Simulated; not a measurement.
# Bi2Mg2Sr, PBE: a self-consistent calculation at fixed positions

Program: an electronic-structure code (development build), plane waves with its own PAW datasets. The cell is a known structure type with other elements put in, then strained and with its atoms displaced. It was generated, and needn't be a real material.

## Input

Lengths are in Å, energies in eV and positions fractional. Keys for the starting density, mixing and convergence are left out.

```yaml
crystal:
  lattice:
    - [2.39563, 4.099779, -0.017666]
    - [-2.376103, 4.088505, 0.012242]
    - [-0.050586, -0.005297, 8.07957]
  atoms:
    - { symbol: Bi, position: [0.38013, 0.246441, 0.236358] }
    - { symbol: Bi, position: [0.661108, 0.624486, 0.749716] }
    - { symbol: Mg, position: [0.365011, 0.337249, 0.652399] }
    - { symbol: Mg, position: [0.609249, 0.710363, 0.394736] }
    - { symbol: Sr, position: [0.018524, 0.028096, 0.010436] }
kpoints:
  mp_grid: { grid: [4, 5, 3], shift: [0.0, 0.5, 0.5] }
magnetization:
  spin_polarized: false
scf:
  occupations: { method: fermi_dirac }
  lower_state_search: "off"
hamiltonian:
  pseudopotentials: { kind: paw }
  xc: pbe
basis:
  ecutwfc: 420
```

## Result

- Free energy: -32186.5885 eV per cell, -6437.3177 eV per atom (its zero depends on the PAW datasets)
- Energy extrapolated to zero smearing: -32186.5878 eV per cell
- Valence electrons: 60
- k-points at the start of the run: 31
- Spin: not polarised

Electrons near each atom are the smooth valence density's integral over a sphere (radii in Å: Bi 1.40, Mg 1.40, Sr 1.40). The spheres may overlap, only waves up to 11 Å⁻¹ are summed, and the values aren't ionic charges.

| Atom | Electrons |
|---|---|
| Bi 1 | 13.08 |
| Bi 2 | 13.11 |
| Mg 3 | 8.94 |
| Mg 4 | 8.93 |
| Sr 5 | 8.06 |

Long-wave Fourier components of the smooth valence density, as its integral over the cell times exp(-iG·r), in electrons:

| h k l | d, Å | Re | Im |
|---|---|---|---|
| 0 0 1 | 8.079 | -2.92 | 1.32 |
| 1 0 0 | 4.131 | -18.5 | 0.09 |
| 0 1 0 | 4.114 | -7.16 | -3.33 |
| 1 1 0 | 4.094 | -9.41 | -4.17 |
| 0 0 2 | 4.040 | -15.3 | -2.40 |
| 1 0 -1 | 3.695 | 19.8 | -2.80 |
| 0 1 1 | 3.681 | 2.78 | -13.5 |
| 1 0 1 | 3.661 | 5.51 | -0.76 |
| 1 1 -1 | 3.654 | 2.77 | -4.14 |
| 0 1 -1 | 3.651 | 15.9 | 5.62 |
| 1 1 1 | 3.650 | 14.5 | 4.63 |
| 1 0 -2 | 2.905 | 24.2 | 1.50 |
| 0 1 2 | 2.897 | -3.12 | 6.22 |
| 1 1 -2 | 2.877 | -2.01 | -2.42 |

This state isn't known to be the ground state.
